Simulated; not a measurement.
# Sr2Se2, PBE: a self-consistent calculation at fixed positions

Program: an electronic-structure code (development build), plane waves with its own PAW datasets. The cell is strained, with displaced atoms. It was generated, and needn't be a real material.

## Input

Lengths are in Å, energies in eV and positions fractional. Keys for the starting density, mixing and convergence are left out.

```yaml
crystal:
  lattice:
    - [-3.148186, -0.005854, 3.134939]
    - [3.141181, 0.006275, 3.127935]
    - [0.012129, 6.260934, 0.000421]
  atoms:
    - { symbol: Sr, position: [0.015899, 0.959449, 0.961371] }
    - { symbol: Sr, position: [0.496447, 0.52485, 0.517155] }
    - { symbol: Se, position: [0.987127, 0.996897, 0.406885] }
    - { symbol: Se, position: [0.52375, 0.484448, 0.061801] }
kpoints:
  mp_grid: { grid: [4, 4, 3], shift: [0.0, 0.0, 0.5] }
magnetization:
  spin_polarized: false
scf:
  occupations: { method: fermi_dirac }
  lower_state_search: "off"
hamiltonian:
  pseudopotentials: { kind: paw }
  xc: pbe
basis:
  ecutwfc: 420
```

## Result

- Free energy: -18033.7252 eV per cell, -4508.4313 eV per atom (its zero depends on the PAW datasets)
- Energy extrapolated to zero smearing: -18033.7252 eV per cell
- Valence electrons: 52
- k-points at the start of the run: 26
- Spin: not polarised

Electrons near each atom are the smooth valence density's integral over a sphere (radii in Å: Sr 1.40, Se 1.40). The spheres may overlap, only waves up to 11 Å⁻¹ are summed, and the values aren't ionic charges.

| Atom | Electrons |
|---|---|
| Sr 1 | 8.04 |
| Sr 2 | 8.03 |
| Se 3 | 15.07 |
| Se 4 | 15.06 |

Long-wave Fourier components of the smooth valence density, as the integral over the cell of the density times exp(-iG·r), in electrons:

| h k l | d, Å | Re | Im |
|---|---|---|---|
| 0 0 1 | 6.261 | 1.17 | -11.0 |
| 1 0 0 | 4.443 | 0.08 | 2.27 |
| 0 1 0 | 4.433 | -0.07 | 1.66 |
| 1 0 -1 | 3.628 | -11.8 | 1.86 |
| 0 1 1 | 3.623 | -11.5 | -2.24 |
| 1 0 1 | 3.619 | -9.04 | -0.98 |
| 0 1 -1 | 3.613 | -9.97 | 0.64 |
| 1 -1 0 | 3.145 | 31.7 | -2.90 |
| 1 1 0 | 3.131 | 32.1 | 0.65 |
| 0 0 2 | 3.130 | 21.6 | 3.74 |
| 1 -1 -1 | 2.814 | 0.72 | 3.00 |
| 1 -1 1 | 2.806 | 0.06 | -13.1 |
| 1 1 1 | 2.801 | 1.15 | -8.27 |
| 1 1 -1 | 2.800 | 0.59 | 7.90 |

This state isn't known to be the ground state.
